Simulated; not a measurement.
# LaBAl2Ru2, a composed functional: a self-consistent calculation at fixed positions

Program: an electronic-structure code (development build), plane waves with its own PAW datasets. The cell is strained, with displaced atoms. It was generated, and needn't be a real material.

## Input

Lengths are in Å, energies in eV and positions fractional. Keys for the starting density, mixing and convergence are left out.

```yaml
crystal:
  lattice:
    - [4.397523, 0.08178, -0.094333]
    - [0.08178, 4.194785, 0.015883]
    - [-0.126837, 0.021356, 5.878933]
  atoms:
    - { symbol: La, position: [0.992972, 0.999927, 0.493014] }
    - { symbol: B, position: [0.991261, 0.00839, 0.993687] }
    - { symbol: Al, position: [0.488043, 0.497331, 0.250114] }
    - { symbol: Al, position: [0.500189, 0.499963, 0.742403] }
    - { symbol: Ru, position: [0.99018, 0.49732, 0.002495] }
    - { symbol: Ru, position: [0.496961, 0.999072, 0.99642] }
kpoints:
  mp_grid: { grid: [4, 4, 3], shift: [0.5, 0.0, 0.0] }
magnetization:
  spin_polarized: false
scf:
  occupations: { method: gaussian, width: 0.1035 }
  lower_state_search: "off"
hamiltonian:
  pseudopotentials: { kind: paw }
  xc: { exchange: { pbe: 0.57, rpw86: 0.43 }, correlation: pbe }
basis:
  ecutwfc: 420
```

## Result

- Free energy: -19313.3689 eV per cell, -3218.8948 eV per atom (its zero depends on the PAW datasets)
- Energy extrapolated to zero smearing: -19313.3607 eV per cell
- Valence electrons: 52
- k-points at the start of the run: 24
- Spin: not polarised

Electrons near each atom are the smooth valence density's integral over a sphere (radii in Å: La 1.40, B 1.15, Al 1.40, Ru 1.40). The spheres may overlap, only waves up to 11 Å⁻¹ are summed, and the values aren't ionic charges.

| Atom | Electrons |
|---|---|
| La 1 | 8.16 |
| B 2 | 2.99 |
| Al 3 | 2.26 |
| Al 4 | 2.23 |
| Ru 5 | 15.33 |
| Ru 6 | 15.29 |

Long-wave Fourier components of the smooth valence density, as its integral over the cell times exp(-iG·r), in electrons:

| h k l | d, Å | Re | Im |
|---|---|---|---|
| 0 0 1 | 5.875 | 22.1 | -0.17 |
| 1 0 0 | 4.392 | 5.72 | 0.83 |
| 0 1 0 | 4.192 | 5.63 | -0.27 |
| 1 0 -1 | 3.593 | -3.41 | 0.94 |
| 1 0 1 | 3.447 | -3.29 | -0.23 |
| 0 1 1 | 3.427 | -3.23 | 0.06 |
| 0 1 -1 | 3.399 | -3.16 | -0.48 |
| 1 1 0 | 3.092 | -13.1 | -0.80 |
| 1 -1 0 | 2.976 | -13.0 | -0.20 |
| 0 0 2 | 2.937 | 22.9 | 0.52 |
| 1 1 -1 | 2.764 | -20.1 | -0.91 |
| 1 1 1 | 2.710 | -19.5 | -1.21 |
| 1 -1 -1 | 2.694 | -19.5 | -0.35 |
| 1 -1 1 | 2.618 | -18.7 | -0.64 |

This state isn't known to be the ground state.
